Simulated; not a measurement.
# Fe5Sr, PBEsol: a self-consistent calculation at fixed positions

Program: an electronic-structure code (development build), plane waves with its own PAW datasets. The cell is a known structure type with other elements put in, then strained and with its atoms displaced. It was generated, and needn't be a real material.

## Input

Lengths are in Å, energies in eV and positions fractional. Keys for the starting density, mixing and convergence are left out.

```yaml
crystal:
  lattice:
    - [2.535388, 4.361721, 0.031594]
    - [-2.370107, 4.266296, 0.13791]
    - [-0.088958, 0.081886, 4.202]
  atoms:
    - { symbol: Fe, position: [0.323896, 0.319531, 0.010298], spin: 4, spin_axis: [-0.02116, 0.01948, 0.99959] }
    - { symbol: Fe, position: [0.636703, 0.655436, 0.030961], spin: -4, spin_axis: [-0.02116, 0.01948, 0.99959] }
    - { symbol: Fe, position: [0.511048, 0.461489, 0.550358], spin: 4, spin_axis: [-0.02116, 0.01948, 0.99959] }
    - { symbol: Fe, position: [0.53565, 0.94489, 0.508252], spin: -4, spin_axis: [-0.02116, 0.01948, 0.99959] }
    - { symbol: Fe, position: [0.013325, 0.459176, 0.469189], spin: 4, spin_axis: [-0.02116, 0.01948, 0.99959] }
    - { symbol: Sr, position: [0.035858, 0.979858, 0.975555] }
kpoints:
  mp_grid: { grid: [4, 4, 4], shift: [0.0, 0.0, 0.0] }
magnetization:
  noncollinear: true
  spin_orbit: false
scf:
  occupations: { method: fermi_dirac }
hamiltonian:
  pseudopotentials: { kind: paw }
  xc: pbesol
basis:
  ecutwfc: 420
```

## Result

- Free energy: -25733.5731 eV per cell, -4288.9289 eV per atom (its zero depends on the PAW datasets)
- Energy extrapolated to zero smearing: -25733.4454 eV per cell
- Valence electrons: 90
- k-points at the start of the run: 36
- Spin: spinor wavefunctions
- Total spin moment of the cell: about (-0.2, 0.2, 11.1) μB

Electrons near each atom are the smooth valence density's integral over a sphere (radii in Å: Fe 1.40, Sr 1.40). The spheres may overlap, only waves up to 11 Å⁻¹ are summed, and the values aren't ionic charges. The spin moments are the program's own, under a smooth weight round each atom that overlaps its neighbours', so an atom can show some of a neighbour's spin and they needn't add up to the total.

| Atom | Electrons | Spin moment (x, y, z), μB |
|---|---|---|
| Fe 1 | 15.79 | -0.05, 0.04, 2.27 |
| Fe 2 | 15.83 | -0.05, 0.04, 2.22 |
| Fe 3 | 15.87 | -0.04, 0.04, 2.14 |
| Fe 4 | 15.90 | -0.04, 0.04, 2.08 |
| Fe 5 | 15.82 | -0.05, 0.04, 2.25 |
| Sr 6 | 8.36 | 0.00, 0.00, -0.04 |

Long-wave Fourier components of the smooth valence density, as its integral over the cell times exp(-iG·r), in electrons:

| h k l | d, Å | Re | Im |
|---|---|---|---|
| 1 0 0 | 4.334 | -21.5 | -0.53 |
| 1 1 0 | 4.309 | -18.6 | -4.73 |
| 0 0 1 | 4.197 | -6.23 | -0.18 |
| 0 1 0 | 4.188 | -19.9 | -2.24 |
| 1 1 1 | 3.069 | 3.96 | 6.06 |
| 0 1 1 | 3.053 | 5.40 | 2.62 |
| 1 0 -1 | 3.043 | 2.29 | -1.23 |
| 1 0 1 | 2.987 | 3.44 | -8.92 |
| 1 1 -1 | 2.947 | 8.52 | -7.60 |
| 0 1 -1 | 2.883 | 2.77 | -0.37 |
| 2 1 0 | 2.522 | 12.5 | 2.39 |
| 1 -1 0 | 2.450 | 14.9 | 5.36 |
| 1 2 0 | 2.436 | 13.6 | 1.25 |
| 2 1 1 | 2.174 | 29.0 | 5.03 |

This state isn't known to be the ground state.
